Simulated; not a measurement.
# Ho2B4C4, a composed functional: a self-consistent calculation at fixed positions

Program: an electronic-structure code (development build), plane waves with its own PAW datasets. The cell is strained, with displaced atoms. It was generated, and needn't be a real material.

## Input

Lengths are in Å, energies in eV and positions fractional. Keys for the starting density, mixing and convergence are left out.

```yaml
crystal:
  lattice:
    - [5.404937, -0.014522, -0.015856]
    - [-0.014522, 5.401217, -0.009711]
    - [-0.010497, -0.006429, 3.493506]
  atoms:
    - { symbol: Ho, position: [0.011136, 0.087799, 0.94922] }
    - { symbol: Ho, position: [0.513827, 0.486621, 0.016927] }
    - { symbol: B, position: [0.366484, 0.866821, 0.463201] }
    - { symbol: B, position: [0.142383, 0.337632, 0.513505] }
    - { symbol: B, position: [0.647297, 0.164086, 0.529069] }
    - { symbol: B, position: [0.883328, 0.628385, 0.455228] }
    - { symbol: C, position: [0.166314, 0.624535, 0.500642] }
    - { symbol: C, position: [0.314138, 0.162456, 0.539788] }
    - { symbol: C, position: [0.848238, 0.349819, 0.420782] }
    - { symbol: C, position: [0.664131, 0.870709, 0.452411] }
kpoints:
  mp_grid: { grid: [4, 4, 5], shift: [0.5, 0.0, 0.0] }
magnetization:
  spin_polarized: false
scf:
  occupations: { method: fermi_dirac }
  lower_state_search: standard
hamiltonian:
  pseudopotentials: { kind: paw }
  xc: { exchange: r2scan, correlation: pbesol }
basis:
  ecutwfc: 500
```

## Result

- Free energy: -24318.9709 eV per cell, -2431.8971 eV per atom (its zero depends on the PAW datasets)
- Energy extrapolated to zero smearing: -24318.6409 eV per cell
- Valence electrons: 70
- k-points at the start of the run: 40
- Spin: not polarised

Electrons near each atom are the smooth valence density's integral over a sphere (radii in Å: Ho 1.40, B 1.15, C 1.06). The spheres may overlap, only waves up to 11 Å⁻¹ are summed, and the values aren't ionic charges.

| Atom | Electrons |
|---|---|
| Ho 1 | 19.32 |
| Ho 2 | 19.05 |
| B 3 | 3.41 |
| B 4 | 4.51 |
| B 5 | 3.64 |
| B 6 | 3.65 |
| C 7 | 4.26 |
| C 8 | 4.52 |
| C 9 | 4.54 |
| C 10 | 4.09 |

Long-wave Fourier components of the smooth valence density, as its integral over the cell times exp(-iG·r), in electrons:

| h k l | d, Å | Re | Im |
|---|---|---|---|
| 1 0 0 | 5.405 | 0.88 | -0.22 |
| 0 1 0 | 5.401 | -2.93 | -12.3 |
| 1 -1 0 | 3.831 | 22.8 | 5.59 |
| 1 1 0 | 3.810 | 21.4 | -9.08 |
| 0 0 1 | 3.493 | 11.8 | 1.29 |
| 1 0 -1 | 2.942 | -3.61 | -3.96 |
| 0 1 -1 | 2.938 | -5.16 | -12.6 |
| 0 1 1 | 2.929 | 0.81 | -1.29 |
| 1 0 1 | 2.926 | 1.31 | 5.90 |
| 2 0 0 | 2.702 | 19.6 | -4.16 |
| 0 2 0 | 2.701 | 14.7 | -9.00 |
| 1 1 -1 | 2.584 | 24.7 | -8.78 |
| 1 -1 -1 | 2.583 | 27.2 | -0.69 |
| 1 -1 1 | 2.579 | 24.4 | 5.94 |

This state isn't known to be the ground state.
